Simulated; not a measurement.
# YB2, a composed functional: a self-consistent calculation at fixed positions

Program: an electronic-structure code (development build), plane waves with its own PAW datasets. The cell is strained, with displaced atoms. It was generated, and needn't be a real material.

## Input

Lengths are in Å, energies in eV and positions fractional. Keys for the starting density, mixing and convergence are left out.

```yaml
crystal:
  lattice:
    - [1.59189, 2.898976, -0.039072]
    - [-1.654704, 2.935242, 0.042155]
    - [-0.094683, 0.002075, 3.979874]
  atoms:
    - { symbol: "Y", position: [0.965556, 0.063816, 0.032989] }
    - { symbol: B, position: [0.291159, 0.324868, 0.542413] }
    - { symbol: B, position: [0.613258, 0.701188, 0.483915] }
kpoints:
  mp_grid: { grid: [6, 6, 5], shift: [0.0, 0.0, 0.0] }
magnetization:
  spin_polarized: false
scf:
  occupations: { method: fermi_dirac }
  lower_state_search: "off"
hamiltonian:
  pseudopotentials: { kind: paw }
  xc:
    exchange: { pbe: { weight: 1.0, kappa: 1.246, mu: 0.1858 } }
    correlation: lyp
basis:
  ecutwfc: 420
```

## Result

- Free energy: -4141.5404 eV per cell, -1380.5135 eV per atom (its zero depends on the PAW datasets)
- Energy extrapolated to zero smearing: -4141.5231 eV per cell
- Valence electrons: 17
- k-points at the start of the run: 92
- Spin: not polarised

Electrons near each atom are the smooth valence density's integral over a sphere (radii in Å: Y 1.40, B 1.15). The spheres may overlap, only waves up to 11 Å⁻¹ are summed, and the values aren't ionic charges.

| Atom | Electrons |
|---|---|
| Y 1 | 9.12 |
| B 2 | 2.93 |
| B 3 | 2.95 |

Long-wave Fourier components of the smooth valence density, as its integral over the cell times exp(-iG·r), in electrons:

| h k l | d, Å | Re | Im |
|---|---|---|---|
| 0 0 1 | 3.976 | 2.92 | -1.13 |
| 1 1 0 | 2.917 | 3.43 | -1.31 |
| 0 1 0 | 2.861 | 3.59 | -1.88 |
| 1 0 0 | 2.808 | 3.44 | 0.63 |
| 0 1 1 | 2.372 | 4.15 | -2.36 |
| 1 1 1 | 2.352 | 4.24 | -1.33 |
| 1 1 -1 | 2.352 | 5.07 | 0.49 |
| 1 0 -1 | 2.341 | 4.01 | 1.77 |
| 0 1 -1 | 2.276 | 3.81 | -0.70 |
| 1 0 1 | 2.250 | 4.56 | 0.28 |
| 0 0 2 | 1.988 | 3.33 | -1.23 |
| 1 2 0 | 1.684 | 1.82 | -0.98 |
| 0 1 2 | 1.667 | 1.06 | -1.31 |
| 1 0 -2 | 1.656 | 1.42 | 1.05 |

This state isn't known to be the ground state.
